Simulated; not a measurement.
# CePd3B, a composed functional: a self-consistent calculation at fixed positions

Program: an electronic-structure code (development build), plane waves with its own PAW datasets. The cell matches entry 1511029 of the Crystallography Open Database, at 1.049 times its volume per atom.

## Input

Lengths are in Å, energies in eV and positions fractional. Keys for the starting density, mixing and convergence are left out.

```yaml
crystal:
  lattice:
    - [4.272092, 0.0, 0.0]
    - [0.0, 4.272092, 0.0]
    - [0.0, 0.0, 4.272092]
  atoms:
    - { symbol: Ce, position: [0.0, 0.0, 0.0] }
    - { symbol: Pd, position: [0.0, 0.5, 0.5] }
    - { symbol: Pd, position: [0.5, 0.0, 0.5] }
    - { symbol: Pd, position: [0.5, 0.5, 0.0] }
    - { symbol: B, position: [0.5, 0.5, 0.5] }
kpoints:
  mp_grid: { grid: [4, 4, 4], shift: [0.5, 0.5, 0.5] }
magnetization:
  spin_polarized: false
scf:
  occupations: { method: fermi_dirac, width: 0.0319 }
  lower_state_search: "off"
hamiltonian:
  pseudopotentials: { kind: paw }
  xc:
    exchange: { pbe: { weight: 1.0, kappa: 0.958, mu: 0.2267 } }
    correlation: pbe
basis:
  ecutwfc: 420
```

## Result

- Free energy: -27687.3776 eV per cell, -5537.4755 eV per atom (its zero depends on the PAW datasets)
- Energy extrapolated to zero smearing: -27687.3585 eV per cell
- Valence electrons: 69
- k-points at the start of the run: 4
- Spin: not polarised

Electrons near each atom are the smooth valence density's integral over a sphere (radii in Å: Ce 1.40, Pd 1.40, B 1.15). The spheres may overlap, only waves up to 11 Å⁻¹ are summed, and the values aren't ionic charges.

| Atom | Electrons |
|---|---|
| Ce 1 | 9.40 |
| Pd 2 | 17.57 |
| Pd 3 | 17.57 |
| Pd 4 | 17.57 |
| B 5 | 3.16 |

Long-wave Fourier components of the smooth valence density, as its integral over the cell times exp(-iG·r), in electrons:

| h k l | d, Å | Re | Im |
|---|---|---|---|
| 0 0 1 | 4.272 | -9.22 | 0.00 |
| 0 1 0 | 4.272 | -9.22 | 0.00 |
| 1 0 0 | 4.272 | -9.22 | 0.00 |
| 0 1 1 | 3.021 | -5.76 | 0.00 |
| 0 1 -1 | 3.021 | -5.76 | 0.00 |
| 1 0 1 | 3.021 | -5.76 | 0.00 |
| 1 0 -1 | 3.021 | -5.76 | 0.00 |
| 1 1 0 | 3.021 | -5.76 | 0.00 |
| 1 -1 0 | 3.021 | -5.76 | 0.00 |
| 1 1 1 | 2.466 | 31.2 | 0.00 |
| 1 1 -1 | 2.466 | 31.2 | 0.00 |
| 1 -1 1 | 2.466 | 31.2 | 0.00 |
| 1 -1 -1 | 2.466 | 31.2 | 0.00 |
| 0 0 2 | 2.136 | 26.9 | 0.00 |

This state isn't known to be the ground state.
